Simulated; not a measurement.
# Ga12Y2, r2SCAN: a self-consistent calculation at fixed positions

Program: an electronic-structure code (development build), plane waves with its own PAW datasets. The cell matches entry 1523759 of the Crystallography Open Database, at 0.973 times its volume per atom.

## Input

Lengths are in Å, energies in eV and positions fractional. Keys for the starting density, mixing and convergence are left out.

```yaml
crystal:
  lattice:
    - [5.892029, 0.0, 0.0]
    - [0.0, 5.892029, 0.0]
    - [0.0, 0.0, 7.479221]
  atoms:
    - { symbol: Ga, position: [0.0, 0.0, 0.161] }
    - { symbol: Ga, position: [0.0, 0.0, 0.839] }
    - { symbol: Ga, position: [0.5, 0.5, 0.839] }
    - { symbol: Ga, position: [0.5, 0.5, 0.161] }
    - { symbol: Ga, position: [0.6859, 0.1859, 0.348] }
    - { symbol: Ga, position: [0.8141, 0.6859, 0.348] }
    - { symbol: Ga, position: [0.3141, 0.8141, 0.348] }
    - { symbol: Ga, position: [0.1859, 0.3141, 0.348] }
    - { symbol: Ga, position: [0.6859, 0.8141, 0.652] }
    - { symbol: Ga, position: [0.8141, 0.3141, 0.652] }
    - { symbol: Ga, position: [0.3141, 0.1859, 0.652] }
    - { symbol: Ga, position: [0.1859, 0.6859, 0.652] }
    - { symbol: "Y", position: [0.0, 0.5, 0.0] }
    - { symbol: "Y", position: [0.5, 0.0, 0.0] }
kpoints:
  mp_grid: { grid: [3, 3, 3], shift: [0.0, 0.0, 0.5] }
magnetization:
  spin_polarized: false
scf:
  occupations: { method: fermi_dirac }
  lower_state_search: "off"
hamiltonian:
  pseudopotentials: { kind: paw }
  xc: r2scan
basis:
  ecutwfc: 500
```

## Result

- Free energy: -53207.7924 eV per cell, -3800.5566 eV per atom (its zero depends on the PAW datasets)
- Energy extrapolated to zero smearing: -53207.7706 eV per cell
- Valence electrons: 178
- k-points at the start of the run: 6
- Spin: not polarised

Electrons near each atom are the smooth valence density's integral over a sphere (radii in Å: Ga 1.40, Y 1.40). The spheres may overlap, only waves up to 11 Å⁻¹ are summed, and the values aren't ionic charges.

| Atom | Electrons |
|---|---|
| Ga 1 | 12.40 |
| Ga 2 | 12.40 |
| Ga 3 | 12.40 |
| Ga 4 | 12.40 |
| Ga 5 | 12.15 |
| Ga 6 | 12.15 |
| Ga 7 | 12.15 |
| Ga 8 | 12.15 |
| Ga 9 | 12.15 |
| Ga 10 | 12.15 |
| Ga 11 | 12.15 |
| Ga 12 | 12.15 |
| Y 13 | 8.86 |
| Y 14 | 8.86 |

Long-wave Fourier components of the smooth valence density, as its integral over the cell times exp(-iG·r), in electrons:

| h k l | d, Å | Re | Im |
|---|---|---|---|
| 0 0 1 | 7.479 | -11.3 | 0.00 |
| 1 1 0 | 4.166 | 15.1 | 0.00 |
| 1 -1 0 | 4.166 | 15.1 | 0.00 |
| 0 0 2 | 3.740 | -31.7 | 0.00 |
| 1 1 1 | 3.640 | 15.7 | 0.00 |
| 1 1 -1 | 3.640 | 15.7 | 0.00 |
| 1 -1 1 | 3.640 | 15.7 | 0.00 |
| 1 -1 -1 | 3.640 | 15.7 | 0.00 |
| 0 2 0 | 2.946 | -3.64 | 0.00 |
| 2 0 0 | 2.946 | -3.64 | 0.00 |
| 1 1 2 | 2.783 | -21.0 | 0.00 |
| 1 1 -2 | 2.783 | -21.0 | 0.00 |
| 1 -1 2 | 2.783 | -21.0 | 0.00 |
| 1 -1 -2 | 2.783 | -21.0 | 0.00 |

This state isn't known to be the ground state.
